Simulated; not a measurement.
# K2TeC2O, PBE: a self-consistent calculation at fixed positions

Program: an electronic-structure code (development build), plane waves with its own PAW datasets. The cell is a crystal's, with a point defect. It was generated, and needn't be a real material.

## Input

Lengths are in Å, energies in eV and positions fractional. Keys for the starting density, mixing and convergence are left out.

```yaml
crystal:
  lattice:
    - [-3.385162, 3.141064, 3.378951]
    - [3.163386, -3.164509, 3.180663]
    - [3.427588, 3.206935, -3.40239]
  atoms:
    - { symbol: K, position: [0.70662, 0.241502, 0.45644] }
    - { symbol: K, position: [0.222201, 0.757905, 0.496843] }
    - { symbol: Te, position: [0.485346, 0.481102, 0.959669] }
    - { symbol: C, position: [0.886127, 0.89112, 0.025137] }
    - { symbol: C, position: [0.123617, 0.100905, 0.009663] }
    - { symbol: O, position: [0.753249, 0.197314, 0.909563] }
kpoints:
  mp_grid: { grid: [4, 4, 4], shift: [0.5, 0.0, 0.0] }
magnetization:
  spin_polarized: false
scf:
  occupations: { method: fermi_dirac }
  lower_state_search: "off"
hamiltonian:
  pseudopotentials: { kind: paw }
  xc: pbe
basis:
  ecutwfc: 420
```

## Result

- Free energy: -11119.3107 eV per cell, -1853.2185 eV per atom (its zero depends on the PAW datasets)
- Energy extrapolated to zero smearing: -11119.3088 eV per cell
- Valence electrons: 48
- k-points at the start of the run: 32
- Spin: not polarised

Electrons near each atom are the smooth valence density's integral over a sphere (radii in Å: K 1.40, Te 1.40, C 1.06, O 0.95). The spheres may overlap, only waves up to 11 Å⁻¹ are summed, and the values aren't ionic charges.

| Atom | Electrons |
|---|---|
| K 1 | 7.85 |
| K 2 | 7.86 |
| Te 3 | 13.96 |
| C 4 | 3.52 |
| C 5 | 3.51 |
| O 6 | 5.37 |

Long-wave Fourier components of the smooth valence density, as its integral over the cell times exp(-iG·r), in electrons:

| h k l | d, Å | Re | Im |
|---|---|---|---|
| 1 0 -1 | 4.806 | -6.00 | 6.84 |
| 0 0 1 | 4.598 | 9.65 | 3.34 |
| 0 1 -1 | 4.573 | -7.78 | -3.12 |
| 1 0 0 | 4.543 | -8.19 | 3.96 |
| 1 -1 0 | 4.539 | 0.49 | -1.77 |
| 0 1 0 | 4.493 | -4.83 | -6.42 |
| 1 -1 -1 | 3.290 | 22.4 | 2.07 |
| 1 1 -1 | 3.274 | 4.41 | -2.44 |
| 1 -1 1 | 3.174 | 19.4 | 4.05 |
| 1 0 -2 | 2.745 | 0.38 | 5.29 |
| 1 1 -2 | 2.735 | 20.3 | -6.10 |
| 2 -1 -1 | 2.713 | -8.57 | -0.75 |
| 2 0 -1 | 2.710 | 14.1 | 4.49 |
| 0 1 -2 | 2.666 | -9.52 | 1.58 |

This state isn't known to be the ground state.
